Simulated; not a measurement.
# NiGa, PBE0: a self-consistent calculation at fixed positions

Program: an electronic-structure code (development build), plane waves with its own PAW datasets. The cell is strained, with displaced atoms. It was generated, and needn't be a real material.

## Input

Lengths are in Å, energies in eV and positions fractional. Keys for the starting density, mixing and convergence are left out.

```yaml
crystal:
  lattice:
    - [2.934846, 0.001964, 0.008534]
    - [0.001964, 2.936372, 0.002873]
    - [0.008534, 0.002873, 2.949083]
  atoms:
    - { symbol: Ni, position: [0.49883, 0.529284, 0.514875] }
    - { symbol: Ga, position: [0.960137, 0.974149, 0.989694] }
kpoints:
  mp_grid: { grid: [4, 4, 4], shift: [0, 0, 0] }
magnetization:
  spin_polarized: false
scf:
  occupations: { method: methfessel_paxton, width: 0.1214 }
hamiltonian:
  pseudopotentials: { kind: paw }
  xc: pbe0
basis:
  ecutwfc: 420
```

## Result

The hybrid ran on the mesh above. Its free energy and density were then corrected to a 6×6×6 mesh, by adding the change that a PBE run showed between the two meshes.

- Free energy: -9622.0734 eV per cell, -4811.0367 eV per atom (its zero depends on the PAW datasets)
- Valence electrons: 31
- k-points at the start of the run: 36
- Spin: not polarised

Electrons near each atom are the smooth valence density's integral over a sphere (radii in Å: Ni 1.38, Ga 1.40). The spheres may overlap, only waves up to 11 Å⁻¹ are summed, and the values aren't ionic charges.

| Atom | Electrons |
|---|---|
| Ni 1 | 17.97 |
| Ga 2 | 12.34 |

Long-wave Fourier components of the smooth valence density, as its integral over the cell times exp(-iG·r), in electrons:

| h k l | d, Å | Re | Im |
|---|---|---|---|
| 0 0 1 | 2.949 | -4.57 | 1.87 |
| 0 1 0 | 2.936 | -4.51 | 3.97 |
| 1 0 0 | 2.935 | -4.89 | 2.15 |
| 1 0 1 | 2.086 | 17.6 | 1.28 |
| 0 1 1 | 2.083 | 17.4 | -1.37 |
| 0 1 -1 | 2.079 | 17.9 | -0.28 |
| 1 1 0 | 2.077 | 17.2 | 0.95 |
| 1 -1 0 | 2.074 | 17.7 | 2.69 |
| 1 0 -1 | 2.074 | 17.8 | 2.40 |
| 1 1 1 | 1.703 | -3.35 | 5.23 |
| 1 -1 1 | 1.699 | -3.02 | 0.04 |
| 1 -1 -1 | 1.694 | -2.62 | -2.40 |
| 1 1 -1 | 1.694 | -3.31 | 2.82 |
| 0 0 2 | 1.474 | 12.9 | -0.75 |

This state isn't known to be the ground state.
